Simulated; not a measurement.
# Mn4Cs4O4, a composed functional: a self-consistent calculation at fixed positions

Program: an electronic-structure code (development build), plane waves with its own PAW datasets. The cell is a known structure type with other elements put in, then strained and with its atoms displaced. It was generated, and needn't be a real material.

## Input

Lengths are in Å, energies in eV and positions fractional. Keys for the starting density, mixing and convergence are left out.

```yaml
crystal:
  lattice:
    - [0.00389, 0.00371, 5.997709]
    - [4.993091, -4.987279, 2.999005]
    - [4.986753, 4.984832, -2.992542]
  atoms:
    - { symbol: Mn, position: [0.392475, 0.208883, 0.492959] }
    - { symbol: Mn, position: [0.391717, 0.497945, 0.785526] }
    - { symbol: Mn, position: [0.091715, 0.790076, 0.490312] }
    - { symbol: Mn, position: [0.104188, 0.500493, 0.199433] }
    - { symbol: Cs, position: [0.749578, 0.203961, 0.188016] }
    - { symbol: Cs, position: [0.079035, 0.177554, 0.807913] }
    - { symbol: Cs, position: [0.75689, 0.816571, 0.811745] }
    - { symbol: Cs, position: [0.454797, 0.821232, 0.194018] }
    - { symbol: O, position: [0.244925, 0.199462, 0.202854] }
    - { symbol: O, position: [0.554386, 0.185322, 0.794178] }
    - { symbol: O, position: [0.248923, 0.810586, 0.810708] }
    - { symbol: O, position: [0.943878, 0.807795, 0.203877] }
kpoints:
  mp_grid: { grid: [4, 3, 3], shift: [0.0, 0.0, 0.0] }
magnetization:
  spin_polarized: false
scf:
  occupations: { method: fermi_dirac }
  lower_state_search: "off"
hamiltonian:
  pseudopotentials: { kind: paw }
  xc: { exchange: { slater: 0.75, pbe: 0.25 }, correlation: lda }
basis:
  ecutwfc: 420
```

## Result

- Free energy: -39927.5882 eV per cell, -3327.2990 eV per atom (its zero depends on the PAW datasets)
- Energy extrapolated to zero smearing: -39927.0878 eV per cell
- Valence electrons: 120
- k-points at the start of the run: 19
- Spin: not polarised

Electrons near each atom are the smooth valence density's integral over a sphere (radii in Å: Mn 1.40, Cs 1.40, O 0.95). The spheres may overlap, only waves up to 11 Å⁻¹ are summed, and the values aren't ionic charges.

| Atom | Electrons |
|---|---|
| Mn 1 | 14.14 |
| Mn 2 | 13.97 |
| Mn 3 | 14.09 |
| Mn 4 | 14.05 |
| Cs 5 | 6.73 |
| Cs 6 | 6.74 |
| Cs 7 | 6.74 |
| Cs 8 | 6.74 |
| O 9 | 5.54 |
| O 10 | 5.52 |
| O 11 | 5.50 |
| O 12 | 5.53 |

Long-wave Fourier components of the smooth valence density, as its integral over the cell times exp(-iG·r), in electrons:

| h k l | d, Å | Re | Im |
|---|---|---|---|
| 0 1 0 | 7.057 | -1.22 | -0.42 |
| 0 0 1 | 7.054 | -2.75 | -1.23 |
| 1 1 0 | 5.144 | -2.35 | 32.5 |
| 1 0 0 | 5.143 | 0.91 | -31.2 |
| 1 0 -1 | 5.138 | -0.30 | 30.7 |
| 1 1 -1 | 5.137 | 0.38 | -32.1 |
| 0 1 1 | 4.990 | -7.31 | 0.79 |
| 0 1 -1 | 4.988 | -7.68 | -0.23 |
| 1 1 1 | 3.583 | -0.21 | 7.90 |
| 1 0 1 | 3.582 | 0.65 | -9.90 |
| 1 2 0 | 3.582 | -1.96 | 7.65 |
| 1 -1 0 | 3.581 | 1.37 | -9.67 |
| 1 -1 -1 | 3.580 | -1.16 | 9.49 |
| 1 2 -1 | 3.579 | 1.62 | -10.6 |

This state isn't known to be the ground state.
